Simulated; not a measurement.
# Sr3Sb4Li4, r2SCAN: a self-consistent calculation at fixed positions

Program: an electronic-structure code (development build), plane waves with its own PAW datasets. The cell is a known structure type with other elements put in, then strained and with its atoms displaced. It was generated, and needn't be a real material.

## Input

Lengths are in Å, energies in eV and positions fractional. Keys for the starting density, mixing and convergence are left out.

```yaml
crystal:
  lattice:
    - [-0.17239, 7.20783, 0.01518]
    - [4.991108, -0.11303, 0.19045]
    - [2.092651, 3.530849, -7.72808]
  atoms:
    - { symbol: Sr, position: [0.99246, 0.005882, 0.00431] }
    - { symbol: Sr, position: [0.642784, 0.149308, 0.740174] }
    - { symbol: Sr, position: [0.368267, 0.896115, 0.270938] }
    - { symbol: Sb, position: [0.678636, 0.510138, 0.983825] }
    - { symbol: Sb, position: [0.326707, 0.513907, 0.004212] }
    - { symbol: Sb, position: [0.209074, 0.194886, 0.573825] }
    - { symbol: Sb, position: [0.77095, 0.778793, 0.439913] }
    - { symbol: Li, position: [0.60888, 0.320706, 0.35496] }
    - { symbol: Li, position: [0.012244, 0.307944, 0.371781] }
    - { symbol: Li, position: [0.380068, 0.663266, 0.663949] }
    - { symbol: Li, position: [0.981332, 0.678479, 0.636969] }
kpoints:
  mp_grid: { grid: [3, 4, 3], shift: [0.5, 0.5, 0.5] }
magnetization:
  spin_polarized: false
scf:
  occupations: { method: fermi_dirac }
  lower_state_search: "off"
hamiltonian:
  pseudopotentials: { kind: paw }
  xc: r2scan
basis:
  ecutwfc: 500
```

## Result

- Free energy: -37492.4464 eV per cell, -3408.4042 eV per atom (its zero depends on the PAW datasets)
- Energy extrapolated to zero smearing: -37492.4444 eV per cell
- Valence electrons: 102
- k-points at the start of the run: 18
- Spin: not polarised

Electrons near each atom are the smooth valence density's integral over a sphere (radii in Å: Sr 1.40, Sb 1.40, Li 1.40). The spheres may overlap, only waves up to 11 Å⁻¹ are summed, and the values aren't ionic charges.

| Atom | Electrons |
|---|---|
| Sr 1 | 8.00 |
| Sr 2 | 8.05 |
| Sr 3 | 8.03 |
| Sb 4 | 13.40 |
| Sb 5 | 13.38 |
| Sb 6 | 13.27 |
| Sb 7 | 13.25 |
| Li 8 | 2.67 |
| Li 9 | 2.68 |
| Li 10 | 2.70 |
| Li 11 | 2.73 |

Long-wave Fourier components of the smooth valence density, as its integral over the cell times exp(-iG·r), in electrons:

| h k l | d, Å | Re | Im |
|---|---|---|---|
| 0 0 1 | 7.813 | 2.44 | 2.24 |
| 1 0 0 | 6.558 | -7.93 | 1.24 |
| 1 0 1 | 6.524 | -9.32 | 0.68 |
| 0 1 0 | 4.852 | -5.11 | 0.49 |
| 0 1 1 | 4.636 | -8.41 | -0.94 |
| 1 0 -1 | 4.234 | -8.21 | -0.59 |
| 1 0 2 | 4.207 | -11.5 | -1.38 |
| 1 -1 0 | 4.186 | 24.0 | -0.67 |
| 1 1 1 | 4.007 | 25.0 | 4.06 |
| 0 0 2 | 3.906 | 28.0 | 1.05 |
| 1 -1 1 | 3.789 | -1.28 | 2.56 |
| 0 1 -1 | 3.748 | -29.3 | 2.32 |
| 1 1 0 | 3.667 | -0.59 | -3.51 |
| 2 0 1 | 3.601 | 18.7 | 0.80 |

This state isn't known to be the ground state.
